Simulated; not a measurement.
# Mg2Cu4O6, PBE: a self-consistent calculation at fixed positions

Program: an electronic-structure code (development build), plane waves with its own PAW datasets. The cell matches entry 2002199 of the Crystallography Open Database, at 1.016 times its volume per atom.

## Input

Lengths are in Å, energies in eV and positions fractional. Keys for the starting density, mixing and convergence are left out.

```yaml
crystal:
  lattice:
    - [4.02102, 0.0, 0.0]
    - [0.0, 9.399134, 0.0]
    - [0.0, 0.0, 3.206763]
  atoms:
    - { symbol: Mg, position: [0.25, 0.25, 0.369] }
    - { symbol: Mg, position: [0.75, 0.75, 0.631] }
    - { symbol: Cu, position: [0.75, 0.086, 0.82] }
    - { symbol: Cu, position: [0.75, 0.414, 0.82] }
    - { symbol: Cu, position: [0.25, 0.914, 0.18] }
    - { symbol: Cu, position: [0.25, 0.586, 0.18] }
    - { symbol: O, position: [0.75, 0.25, 0.453] }
    - { symbol: O, position: [0.25, 0.75, 0.547] }
    - { symbol: O, position: [0.25, 0.094, 0.869] }
    - { symbol: O, position: [0.25, 0.406, 0.869] }
    - { symbol: O, position: [0.75, 0.906, 0.131] }
    - { symbol: O, position: [0.75, 0.594, 0.131] }
kpoints:
  mp_grid: { grid: [5, 2, 6], shift: [0.0, 0.0, 0.0] }
magnetization:
  spin_polarized: false
scf:
  occupations: { method: fermi_dirac }
  lower_state_search: "off"
hamiltonian:
  pseudopotentials: { kind: paw }
  xc: pbe
basis:
  ecutwfc: 420
```

## Result

- Free energy: -33752.6775 eV per cell, -2812.7231 eV per atom (its zero depends on the PAW datasets)
- Energy extrapolated to zero smearing: -33752.5939 eV per cell
- Valence electrons: 132
- k-points at the start of the run: 24
- Spin: not polarised

Electrons near each atom are the smooth valence density's integral over a sphere (radii in Å: Mg 1.40, Cu 1.40, O 0.95). The spheres may overlap, only waves up to 11 Å⁻¹ are summed, and the values aren't ionic charges.

| Atom | Electrons |
|---|---|
| Mg 1 | 9.57 |
| Mg 2 | 9.57 |
| Cu 3 | 18.94 |
| Cu 4 | 18.94 |
| Cu 5 | 18.94 |
| Cu 6 | 18.94 |
| O 7 | 5.72 |
| O 8 | 5.72 |
| O 9 | 5.69 |
| O 10 | 5.69 |
| O 11 | 5.69 |
| O 12 | 5.69 |

Long-wave Fourier components of the smooth valence density, as its integral over the cell times exp(-iG·r), in electrons:

| h k l | d, Å | Re | Im |
|---|---|---|---|
| 0 2 0 | 4.700 | 12.2 | 0.00 |
| 1 1 0 | 3.697 | 15.7 | 0.00 |
| 1 -1 0 | 3.697 | -15.7 | 0.00 |
| 0 0 1 | 3.207 | 19.1 | 0.00 |
| 0 1 1 | 3.035 | 21.3 | 0.00 |
| 0 1 -1 | 3.035 | -21.3 | 0.00 |
| 0 2 1 | 2.649 | 32.0 | 0.00 |
| 0 2 -1 | 2.649 | 32.0 | 0.00 |
| 1 0 1 | 2.507 | -43.8 | 0.00 |
| 1 0 -1 | 2.507 | 43.8 | 0.00 |
| 1 3 0 | 2.471 | 42.7 | 0.00 |
| 1 -3 0 | 2.471 | -42.7 | 0.00 |
| 1 1 1 | 2.422 | 7.19 | 0.00 |
| 1 1 -1 | 2.422 | 7.19 | 0.00 |

This state isn't known to be the ground state.
